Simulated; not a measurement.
# S2Y, PBE0: a self-consistent calculation at fixed positions

Program: an electronic-structure code (development build), plane waves with its own PAW datasets. The system is an isolated atom, molecule or cluster in a periodic box.

## Input

Lengths are in Å, energies in eV and positions fractional. Keys for the starting density, mixing and convergence are left out.

```yaml
crystal:
  lattice:
    - [14.172725, 0.0, 0.0]
    - [0.0, 14.172725, 0.0]
    - [0.0, 0.0, 14.172725]
  atoms:
    - { symbol: S, position: [0.5, 0.5, 0.5] }
    - { symbol: "Y", position: [0.5, 0.6616951, 0.398050244] }
    - { symbol: S, position: [0.359967801, 0.580847617, 0.296100487] }
kpoints:
  mp_grid: { grid: [1, 1, 1], shift: [0, 0, 0] }
magnetization:
  spin_polarized: false
scf:
  occupations: { method: fermi_dirac }
hamiltonian:
  pseudopotentials: { kind: paw }
  xc: pbe0
total_charge: 1
basis:
  ecutwfc: 420
```

## Result

- Free energy: -5647.8112 eV per cell, -1882.6037 eV per atom (its zero depends on the PAW datasets)
- Valence electrons: 22
- k-points at the start of the run: 1
- Spin: not polarised

Electrons near each atom are the smooth valence density's integral over a sphere (radii in Å: S 1.32, Y 1.40). The spheres may overlap, only waves up to 11 Å⁻¹ are summed, and the values aren't ionic charges.

| Atom | Electrons |
|---|---|
| S 1 | 4.88 |
| Y 2 | 8.63 |
| S 3 | 4.88 |

Long-wave Fourier components of the smooth valence density, as its integral over the cell times exp(-iG·r), in electrons:

| h k l | d, Å | Re | Im |
|---|---|---|---|
| 0 0 1 | 14.173 | -15.2 | -11.3 |
| 0 1 0 | 14.173 | -16.2 | 10.8 |
| 1 0 0 | 14.173 | -19.1 | -4.65 |
| 0 1 1 | 10.022 | 18.3 | 0.73 |
| 0 1 -1 | 10.022 | 3.89 | -14.7 |
| 1 0 1 | 10.022 | 9.81 | 10.3 |
| 1 0 -1 | 10.022 | 18.3 | -7.63 |
| 1 1 0 | 10.022 | 16.1 | -5.62 |
| 1 -1 0 | 10.022 | 11.6 | 13.3 |
| 1 1 1 | 8.183 | -13.5 | -2.48 |
| 1 1 -1 | 8.183 | -8.30 | 13.3 |
| 1 -1 1 | 8.183 | 0.06 | -11.4 |
| 1 -1 -1 | 8.183 | -19.1 | -3.81 |
| 0 0 2 | 7.086 | 3.34 | 11.2 |

This state isn't known to be the ground state.
